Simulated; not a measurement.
# Ag4As6Cl2, PBEsol: a self-consistent calculation at fixed positions

Program: an electronic-structure code (development build), plane waves with its own PAW datasets. The cell is a known structure type with other elements put in, at an estimated volume, with no exact symmetry. It was generated, and needn't be a real material.

## Input

Lengths are in Å, energies in eV and positions fractional. Keys for the starting density, mixing and convergence are left out.

```yaml
crystal:
  lattice:
    - [3.99149212, 4.55199754, -0.04275041]
    - [3.97324681, -4.5359285, -0.0439038]
    - [1.58624934, 0.00207488, -7.62506748]
  atoms:
    - { symbol: Ag, position: [0.152059, 0.854206, 0.988918] }
    - { symbol: Ag, position: [0.837898, 0.159957, 0.49105] }
    - { symbol: Ag, position: [0.64925, 0.363705, 0.912347] }
    - { symbol: Ag, position: [0.351198, 0.638768, 0.422022] }
    - { symbol: As, position: [0.15473, 0.072338, 0.681778] }
    - { symbol: As, position: [0.083943, 0.164142, 0.190223] }
    - { symbol: As, position: [0.022951, 0.437656, 0.967858] }
    - { symbol: As, position: [0.45006, 0.047254, 0.466238] }
    - { symbol: As, position: [0.40873, 0.321454, 0.235725] }
    - { symbol: As, position: [0.328902, 0.422775, 0.741655] }
    - { symbol: Cl, position: [0.633979, 0.883069, 0.956246] }
    - { symbol: Cl, position: [0.8839, 0.611678, 0.460506] }
kpoints:
  mp_grid: { grid: [3, 3, 3], shift: [0.0, 0.5, 0.5] }
magnetization:
  spin_polarized: false
scf:
  occupations: { method: fermi_dirac }
  lower_state_search: "off"
hamiltonian:
  pseudopotentials: { kind: paw }
  xc: pbesol
basis:
  ecutwfc: 420
```

## Result

- Free energy: -61087.1792 eV per cell, -5090.5983 eV per atom (its zero depends on the PAW datasets)
- Energy extrapolated to zero smearing: -61087.0806 eV per cell
- Valence electrons: 180
- k-points at the start of the run: 14
- Spin: not polarised

Electrons near each atom are the smooth valence density's integral over a sphere (radii in Å: Ag 1.40, As 1.40, Cl 1.28). The spheres may overlap, only waves up to 11 Å⁻¹ are summed, and the values aren't ionic charges.

| Atom | Electrons |
|---|---|
| Ag 1 | 18.02 |
| Ag 2 | 18.10 |
| Ag 3 | 18.11 |
| Ag 4 | 18.03 |
| As 5 | 14.18 |
| As 6 | 14.36 |
| As 7 | 14.33 |
| As 8 | 14.37 |
| As 9 | 14.35 |
| As 10 | 14.14 |
| Cl 11 | 6.09 |
| Cl 12 | 6.11 |

Long-wave Fourier components of the smooth valence density, as its integral over the cell times exp(-iG·r), in electrons:

| h k l | d, Å | Re | Im |
|---|---|---|---|
| 0 0 1 | 7.607 | -0.72 | 0.95 |
| 1 0 0 | 5.922 | 1.05 | -33.4 |
| 0 1 0 | 5.899 | -1.03 | -37.0 |
| 1 0 1 | 5.092 | 14.2 | 3.74 |
| 0 1 1 | 5.079 | -16.2 | -2.93 |
| 1 -1 0 | 4.544 | 2.27 | -1.34 |
| 1 0 -1 | 4.343 | 21.3 | -3.41 |
| 0 1 -1 | 4.333 | -15.8 | 6.06 |
| 1 -1 -1 | 3.902 | -6.48 | -26.8 |
| 1 -1 1 | 3.901 | 11.4 | -27.6 |
| 1 1 0 | 3.890 | 26.8 | -3.25 |
| 1 1 1 | 3.810 | 0.13 | 0.29 |
| 0 0 2 | 3.804 | 34.0 | 22.8 |
| 1 0 2 | 3.467 | -3.11 | 4.15 |

This state isn't known to be the ground state.
